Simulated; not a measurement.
# Ga9Tb6Sn, LDA: a self-consistent calculation at fixed positions

Program: an electronic-structure code (development build), plane waves with its own PAW datasets. The cell is a crystal's, with a point defect. It was generated, and needn't be a real material.

## Input

Lengths are in Å, energies in eV and positions fractional. Keys for the starting density, mixing and convergence are left out.

```yaml
crystal:
  lattice:
    - [4.838113, 3.896718, -0.014174]
    - [4.786571, -3.832786, 0.032117]
    - [-0.017926, 0.057365, -9.668915]
  atoms:
    - { symbol: Ga, position: [0.513575, 0.919745, 0.753789] }
    - { symbol: Ga, position: [0.524595, 0.060466, 0.263845] }
    - { symbol: Ga, position: [0.913764, 0.500146, 0.238621] }
    - { symbol: Ga, position: [0.099466, 0.498584, 0.747738] }
    - { symbol: Tb, position: [0.626694, 0.379676, 0.750951] }
    - { symbol: Tb, position: [0.363692, 0.620878, 0.247404] }
    - { symbol: Ga, position: [0.328051, 0.708391, 0.557405] }
    - { symbol: Ga, position: [0.666306, 0.31135, 0.05566] }
    - { symbol: Ga, position: [0.702932, 0.304417, 0.436186] }
    - { symbol: Ga, position: [0.311141, 0.683412, 0.955856] }
    - { symbol: Tb, position: [0.200054, 0.200553, 0.999541] }
    - { symbol: Tb, position: [0.772713, 0.771008, 0.504082] }
    - { symbol: Tb, position: [0.775227, 0.824493, 0.003321] }
    - { symbol: Tb, position: [0.195647, 0.170077, 0.497772] }
    - { symbol: Ga, position: [0.216098, 0.833718, 0.753583] }
    - { symbol: Sn, position: [0.816912, 0.181108, 0.241695] }
kpoints:
  mp_grid: { grid: [3, 3, 2], shift: [0.5, 0.0, 0.5] }
magnetization:
  spin_polarized: false
scf:
  occupations: { method: fermi_dirac }
  lower_state_search: "off"
hamiltonian:
  pseudopotentials: { kind: paw }
  xc: lda
basis:
  ecutwfc: 420
```

## Result

- Free energy: -97615.0683 eV per cell, -6100.9418 eV per atom (its zero depends on the PAW datasets)
- Energy extrapolated to zero smearing: -97612.5468 eV per cell
- Valence electrons: 245
- k-points at the start of the run: 9
- Spin: not polarised

Electrons near each atom are the smooth valence density's integral over a sphere (radii in Å: Ga 1.40, Tb 1.40, Sn 1.40). The spheres may overlap, only waves up to 11 Å⁻¹ are summed, and the values aren't ionic charges.

| Atom | Electrons |
|---|---|
| Ga 1 | 12.51 |
| Ga 2 | 12.57 |
| Ga 3 | 12.45 |
| Ga 4 | 12.12 |
| Tb 5 | 16.89 |
| Tb 6 | 16.92 |
| Ga 7 | 12.44 |
| Ga 8 | 12.61 |
| Ga 9 | 12.67 |
| Ga 10 | 12.28 |
| Tb 11 | 16.85 |
| Tb 12 | 16.88 |
| Tb 13 | 16.87 |
| Tb 14 | 16.86 |
| Ga 15 | 13.08 |
| Sn 16 | 13.62 |

Long-wave Fourier components of the smooth valence density, as its integral over the cell times exp(-iG·r), in electrons:

| h k l | d, Å | Re | Im |
|---|---|---|---|
| 0 0 1 | 9.668 | 1.86 | -2.02 |
| 1 0 0 | 6.066 | -22.4 | 2.34 |
| 0 1 0 | 5.987 | -8.86 | 1.61 |
| 1 0 1 | 5.154 | 25.1 | -4.58 |
| 1 0 -1 | 5.122 | -25.5 | 2.26 |
| 0 1 -1 | 5.117 | 21.6 | -3.53 |
| 0 1 1 | 5.064 | -23.8 | -1.97 |
| 0 0 2 | 4.834 | -1.78 | -2.00 |
| 1 1 0 | 4.812 | 8.15 | -8.93 |
| 1 1 -1 | 4.314 | -2.66 | 12.0 |
| 1 1 1 | 4.301 | 6.37 | 8.82 |
| 1 -1 0 | 3.864 | -25.4 | 6.77 |
| 1 0 2 | 3.793 | 15.9 | -1.74 |
| 0 1 -2 | 3.783 | 16.7 | -2.33 |

This state isn't known to be the ground state.
